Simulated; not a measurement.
# Ni2P2, r2SCAN +U: a self-consistent calculation at fixed positions

Program: an electronic-structure code (development build), plane waves with its own PAW datasets. The cell is a known structure type with other elements put in, at an estimated volume. It was generated, and needn't be a real material.

## Input

Lengths are in Å, energies in eV and positions fractional. Keys for the starting density, mixing and convergence are left out.

```yaml
crystal:
  lattice:
    - [4.89268611, 2.44634306, 2.44634306]
    - [2.44634306, 4.89268611, 2.44634306]
    - [2.44634306, 2.44634306, 4.89268611]
  atoms:
    - { symbol: Ni, position: [0.0, 0.0, 0.0], spin: 3.0 }
    - { symbol: Ni, position: [0.5, 0.5, 0.5], spin: -3.0 }
    - { symbol: P, position: [0.25, 0.25, 0.25] }
    - { symbol: P, position: [0.75, 0.75, 0.75] }
kpoints:
  mp_grid: { grid: [6, 6, 6], shift: [0.0, 0.0, 0.0] }
magnetization:
  spin_polarized: true
scf:
  occupations: { method: fermi_dirac, width: 0.0318 }
hamiltonian:
  pseudopotentials: { kind: paw }
  xc: r2scan
  hubbard:
    projectors: all-electron-ortho-atomic
    sites: [{ species: Ni, l: d, u_eff: 5.6 }]
basis:
  ecutwfc: 500
```

## Result

- Free energy: -13204.7247 eV per cell, -3301.1812 eV per atom (its zero depends on the PAW datasets)
- Energy extrapolated to zero smearing: -13204.7221 eV per cell
- Valence electrons: 46
- k-points at the start of the run: 112 (the crystal's symmetry wasn't imposed)
- Spin: collinear
- Total spin moment of the cell: about -2.2 μB

Electrons near each atom are the smooth valence density's integral over a sphere (radii in Å: Ni 1.38, P 1.39). The spheres may overlap, only waves up to 11 Å⁻¹ are summed, and the values aren't ionic charges. The spin moments are the program's own, from other spheres that don't overlap.

| Atom | Electrons | Spin moment, μB |
|---|---|---|
| Ni 1 | 17.49 | -1.38 |
| Ni 2 | 17.50 | -1.38 |
| P 3 | 4.68 | 0.21 |
| P 4 | 4.68 | 0.21 |

Long-wave Fourier components of the smooth valence density, as the integral over the cell of the density times exp(-iG·r), in electrons:

| h k l | d, Å | Re | Im |
|---|---|---|---|
| 2 2 2 | 2.825 | 23.2 | 0.00 |
| 1 0 1 | 2.825 | 23.2 | 0.00 |
| 1 1 0 | 2.825 | 23.2 | 0.00 |
| 0 1 1 | 2.825 | 23.2 | 0.00 |
| 2 1 1 | 2.446 | 26.0 | 0.00 |
| 1 1 2 | 2.446 | 26.0 | 0.00 |
| 1 2 1 | 2.446 | 26.0 | 0.00 |
| 3 3 2 | 1.730 | 18.3 | 0.00 |
| 3 2 3 | 1.730 | 18.3 | 0.00 |
| 2 3 3 | 1.730 | 18.3 | 0.00 |
| 0 1 -1 | 1.730 | 18.3 | 0.00 |
| 1 0 -1 | 1.730 | 18.3 | 0.00 |
| 1 -1 0 | 1.730 | 18.3 | 0.00 |
| 4 3 3 | 1.475 | 15.8 | 0.00 |

This state isn't known to be the ground state.
